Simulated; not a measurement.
# GeNSiClH4, BLYP: a self-consistent calculation at fixed positions

Program: an electronic-structure code (development build), plane waves with its own PAW datasets. The system is an isolated atom, molecule or cluster in a periodic box.

## Input

Lengths are in Å, energies in eV and positions fractional. Keys for the starting density, mixing and convergence are left out.

```yaml
crystal:
  lattice:
    - [15.05339, 0.0, 0.0]
    - [0.0, 13.762805, 0.0]
    - [0.0, 0.0, 14.668434]
  atoms:
    - { symbol: Ge, position: [0.577849793, 0.437797764, 0.583247977] }
    - { symbol: "N", position: [0.504886921, 0.389703817, 0.510176361] }
    - { symbol: Si, position: [0.428253206, 0.469936535, 0.447635301] }
    - { symbol: Cl, position: [0.567299354, 0.610296183, 0.602889677] }
    - { symbol: H, position: [0.643707, 0.39122917, 0.634356489] }
    - { symbol: H, position: [0.356293, 0.400895861, 0.423880339] }
    - { symbol: H, position: [0.461966918, 0.514647486, 0.365643511] }
    - { symbol: H, position: [0.394152614, 0.533928089, 0.501568015] }
kpoints:
  mp_grid: { grid: [1, 1, 1], shift: [0.0, 0.0, 0.0] }
magnetization:
  spin_polarized: false
scf:
  occupations: { method: gaussian, width: 0.1104 }
  lower_state_search: "off"
hamiltonian:
  pseudopotentials: { kind: paw }
  xc: blyp
basis:
  ecutwfc: 420
```

## Result

- Free energy: -6477.5218 eV per cell, -809.6902 eV per atom (its zero depends on the PAW datasets)
- Energy extrapolated to zero smearing: -6477.5218 eV per cell
- Valence electrons: 34
- k-points at the start of the run: 1
- Spin: not polarised

Electrons near each atom are the smooth valence density's integral over a sphere (radii in Å: Ge 1.40, N 1.02, Si 1.40, Cl 1.28, H 0.66). The spheres may overlap, only waves up to 11 Å⁻¹ are summed, and the values aren't ionic charges.

| Atom | Electrons |
|---|---|
| Ge 1 | 13.69 |
| N 2 | 4.97 |
| Si 3 | 4.40 |
| Cl 4 | 6.11 |
| H 5 | 0.76 |
| H 6 | 0.74 |
| H 7 | 0.76 |
| H 8 | 0.87 |

Long-wave Fourier components of the smooth valence density, as its integral over the cell times exp(-iG·r), in electrons:

| h k l | d, Å | Re | Im |
|---|---|---|---|
| 1 0 0 | 15.053 | -29.6 | 6.78 |
| 0 0 1 | 14.668 | -29.0 | 9.52 |
| 0 1 0 | 13.763 | -28.7 | -5.49 |
| 1 0 1 | 10.506 | 19.0 | -13.5 |
| 1 0 -1 | 10.506 | 31.7 | 2.96 |
| 1 1 0 | 10.157 | 25.5 | -0.78 |
| 1 -1 0 | 10.157 | 24.5 | -10.3 |
| 0 1 1 | 10.037 | 24.6 | -2.38 |
| 0 1 -1 | 10.037 | 24.4 | 13.1 |
| 1 1 1 | 8.351 | -16.5 | 7.03 |
| 1 1 -1 | 8.351 | -27.2 | -7.86 |
| 1 -1 1 | 8.351 | -15.5 | 15.1 |
| 1 -1 -1 | 8.351 | -26.3 | 3.11 |
| 2 0 0 | 7.527 | 18.8 | -11.7 |

This state isn't known to be the ground state.
